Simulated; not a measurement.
# O2CrSi2, a composed functional: a self-consistent calculation at fixed positions

Program: an electronic-structure code (development build), plane waves with its own PAW datasets. The cell is a known structure type with other elements put in, at an estimated volume. It was generated, and needn't be a real material.

## Input

Lengths are in Å, energies in eV and positions fractional. Keys for the starting density, mixing and convergence are left out.

```yaml
crystal:
  lattice:
    - [0.0, 3.598395, 0.0]
    - [3.598395, 0.0, 0.0]
    - [1.799198, 1.799198, -4.179661]
  atoms:
    - { symbol: O, position: [0.75, 0.25, 0.5] }
    - { symbol: O, position: [0.25, 0.75, 0.5] }
    - { symbol: Cr, position: [0.0, 0.0, 0.0] }
    - { symbol: Si, position: [0.39, 0.39, 0.22] }
    - { symbol: Si, position: [0.61, 0.61, 0.78] }
kpoints:
  mp_grid: { grid: [5, 5, 4], shift: [0.0, 0.0, 0.5] }
magnetization:
  spin_polarized: false
scf:
  occupations: { method: fermi_dirac }
  lower_state_search: "off"
hamiltonian:
  pseudopotentials: { kind: paw }
  xc: { exchange: r2scan, correlation: pbe }
basis:
  ecutwfc: 500
```

## Result

- Free energy: -5789.5674 eV per cell, -1157.9135 eV per atom (its zero depends on the PAW datasets)
- Energy extrapolated to zero smearing: -5789.5068 eV per cell
- Valence electrons: 34
- k-points at the start of the run: 30
- Spin: not polarised

Electrons near each atom are the smooth valence density's integral over a sphere (radii in Å: O 0.95, Cr 1.40, Si 1.40). The spheres may overlap, only waves up to 11 Å⁻¹ are summed, and the values aren't ionic charges.

| Atom | Electrons |
|---|---|
| O 1 | 5.69 |
| O 2 | 5.69 |
| Cr 3 | 13.15 |
| Si 4 | 4.03 |
| Si 5 | 4.03 |

Long-wave Fourier components of the smooth valence density, as its integral over the cell times exp(-iG·r), in electrons:

| h k l | d, Å | Re | Im |
|---|---|---|---|
| 0 0 1 | 4.180 | 2.03 | 0.00 |
| 0 1 0 | 3.305 | 7.78 | 0.00 |
| 0 1 1 | 3.305 | 7.78 | 0.00 |
| 1 0 0 | 3.305 | 7.78 | 0.00 |
| 1 0 1 | 3.305 | 7.78 | 0.00 |
| 1 1 1 | 2.544 | 1.36 | 0.00 |
| 1 -1 0 | 2.544 | 1.36 | 0.00 |
| 0 1 -1 | 2.203 | 7.20 | 0.00 |
| 1 0 -1 | 2.203 | 7.20 | 0.00 |
| 0 1 2 | 2.203 | 7.20 | 0.00 |
| 1 0 2 | 2.203 | 7.20 | 0.00 |
| 1 1 0 | 2.173 | 14.4 | 0.00 |
| 1 -1 1 | 2.173 | 14.4 | 0.00 |
| 1 -1 -1 | 2.173 | 14.4 | 0.00 |

This state isn't known to be the ground state.
